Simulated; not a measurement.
# Ag2Cd4Ga2S8, a composed functional: a self-consistent calculation at fixed positions

Program: an electronic-structure code (development build), plane waves with its own PAW datasets. The cell is strained, with displaced atoms. It was generated, and needn't be a real material.

## Input

Lengths are in Å, energies in eV and positions fractional. Keys for the starting density, mixing and convergence are left out.

```yaml
crystal:
  lattice:
    - [8.033222, 0.075172, -0.060789]
    - [0.064089, 7.064951, 0.061119]
    - [-0.049302, 0.058142, 6.604697]
  atoms:
    - { symbol: Ag, position: [0.982701, 0.32563, 0.492595] }
    - { symbol: Ag, position: [0.507129, 0.67541, 0.021305] }
    - { symbol: Cd, position: [0.260155, 0.780427, 0.479717] }
    - { symbol: Cd, position: [0.234148, 0.204244, 0.020858] }
    - { symbol: Cd, position: [0.725159, 0.829939, 0.512219] }
    - { symbol: Cd, position: [0.726219, 0.190331, 0.020719] }
    - { symbol: Ga, position: [0.498481, 0.334985, 0.583164] }
    - { symbol: Ga, position: [0.017078, 0.678647, 0.015538] }
    - { symbol: S, position: [0.238222, 0.203021, 0.438267] }
    - { symbol: S, position: [0.230585, 0.832223, 0.891116] }
    - { symbol: S, position: [0.716112, 0.153177, 0.36946] }
    - { symbol: S, position: [0.759375, 0.836901, 0.892787] }
    - { symbol: S, position: [0.018999, 0.700987, 0.332059] }
    - { symbol: S, position: [0.498408, 0.315595, 0.854863] }
    - { symbol: S, position: [0.512168, 0.63338, 0.412632] }
    - { symbol: S, position: [0.000617, 0.357298, 0.874117] }
kpoints:
  mp_grid: { grid: [3, 3, 3], shift: [0.5, 0.0, 0.0] }
magnetization:
  spin_polarized: false
scf:
  occupations: { method: fermi_dirac }
  lower_state_search: "off"
hamiltonian:
  pseudopotentials: { kind: paw }
  xc: { exchange: r2scan, correlation: pbe }
basis:
  ecutwfc: 500
```

## Result

- Free energy: -63111.9144 eV per cell, -3944.4946 eV per atom (its zero depends on the PAW datasets)
- Energy extrapolated to zero smearing: -63111.9144 eV per cell
- Valence electrons: 192
- k-points at the start of the run: 14
- Spin: not polarised

Electrons near each atom are the smooth valence density's integral over a sphere (radii in Å: Ag 1.40, Cd 1.40, Ga 1.40, S 1.32). The spheres may overlap, only waves up to 11 Å⁻¹ are summed, and the values aren't ionic charges.

| Atom | Electrons |
|---|---|
| Ag 1 | 18.15 |
| Ag 2 | 18.01 |
| Cd 3 | 18.87 |
| Cd 4 | 18.70 |
| Cd 5 | 18.81 |
| Cd 6 | 18.89 |
| Ga 7 | 12.67 |
| Ga 8 | 12.32 |
| S 9 | 5.41 |
| S 10 | 5.40 |
| S 11 | 5.47 |
| S 12 | 5.39 |
| S 13 | 5.63 |
| S 14 | 6.07 |
| S 15 | 5.58 |
| S 16 | 5.43 |

Long-wave Fourier components of the smooth valence density, as the integral over the cell of the density times exp(-iG·r), in electrons:

| h k l | d, Å | Re | Im |
|---|---|---|---|
| 1 0 0 | 8.031 | -4.84 | 0.59 |
| 0 1 0 | 7.063 | -3.45 | -0.31 |
| 0 0 1 | 6.603 | 0.81 | -2.75 |
| 1 1 0 | 5.354 | 2.27 | -2.40 |
| 1 -1 0 | 5.256 | -3.30 | 16.5 |
| 1 0 -1 | 5.139 | -3.73 | 5.05 |
| 1 0 1 | 5.063 | -7.82 | -6.87 |
| 0 1 1 | 4.867 | 6.23 | -15.8 |
| 0 1 -1 | 4.782 | -5.09 | -11.0 |
| 1 1 1 | 4.165 | -2.64 | 1.62 |
| 1 -1 -1 | 4.159 | 0.56 | -15.4 |
| 1 1 -1 | 4.152 | 6.20 | 5.67 |
| 1 -1 1 | 4.067 | 10.5 | -2.43 |
| 2 0 0 | 4.016 | -10.7 | -14.8 |

This state isn't known to be the ground state.
